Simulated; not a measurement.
# Th4Ag2, a composed functional: a self-consistent calculation at fixed positions

Program: an electronic-structure code (development build), plane waves with its own PAW datasets. The cell is a known structure type with other elements put in, at an estimated volume. It was generated, and needn't be a real material.

## Input

Lengths are in Å, energies in eV and positions fractional. Keys for the starting density, mixing and convergence are left out.

```yaml
crystal:
  lattice:
    - [0.0, 0.0, 6.064861]
    - [3.818694, -3.818694, 3.032431]
    - [3.818694, 3.818694, -3.032431]
  atoms:
    - { symbol: Th, position: [0.6609, 0.5, 0.8218] }
    - { symbol: Th, position: [0.1609, 0.1782, 0.5] }
    - { symbol: Th, position: [0.3391, 0.5, 0.1782] }
    - { symbol: Th, position: [0.8391, 0.8218, 0.5] }
    - { symbol: Ag, position: [0.25, 0.0, 0.0] }
    - { symbol: Ag, position: [0.75, 0.0, 0.0] }
kpoints:
  mp_grid: { grid: [4, 4, 4], shift: [0.0, 0.5, 0.5] }
magnetization:
  spin_polarized: false
scf:
  occupations: { method: methfessel_paxton, width: 0.0219 }
  lower_state_search: "off"
hamiltonian:
  pseudopotentials: { kind: paw }
  xc: { exchange: rpbe, correlation: lda }
basis:
  ecutwfc: 420
```

## Result

- Free energy: -68735.7901 eV per cell, -11455.9650 eV per atom (its zero depends on the PAW datasets)
- Energy extrapolated to zero smearing: -68735.7899 eV per cell
- Valence electrons: 86
- k-points at the start of the run: 11
- Spin: not polarised

Electrons near each atom are the smooth valence density's integral over a sphere (radii in Å: Th 1.40, Ag 1.40). The spheres may overlap, only waves up to 11 Å⁻¹ are summed, and the values aren't ionic charges.

| Atom | Electrons |
|---|---|
| Th 1 | 8.57 |
| Th 2 | 8.57 |
| Th 3 | 8.57 |
| Th 4 | 8.57 |
| Ag 5 | 18.23 |
| Ag 6 | 18.23 |

Long-wave Fourier components of the smooth valence density, as its integral over the cell times exp(-iG·r), in electrons:

| h k l | d, Å | Re | Im |
|---|---|---|---|
| 0 1 0 | 5.400 | 23.8 | 0.00 |
| 0 0 1 | 5.400 | 23.8 | 0.00 |
| 0 1 1 | 3.819 | 19.4 | 0.00 |
| 0 1 -1 | 3.819 | 19.4 | 0.00 |
| 2 1 -1 | 3.032 | -10.2 | 0.00 |
| 1 1 1 | 2.976 | 11.3 | 0.00 |
| 1 2 0 | 2.976 | -11.3 | 0.00 |
| 1 0 1 | 2.976 | -11.3 | 0.00 |
| 1 0 -2 | 2.976 | 11.3 | 0.00 |
| 1 2 -1 | 2.976 | 11.3 | 0.00 |
| 1 -1 0 | 2.976 | 11.3 | 0.00 |
| 1 -1 -1 | 2.976 | -11.3 | 0.00 |
| 1 1 -2 | 2.976 | -11.3 | 0.00 |
| 0 2 0 | 2.700 | 25.6 | 0.00 |

This state isn't known to be the ground state.
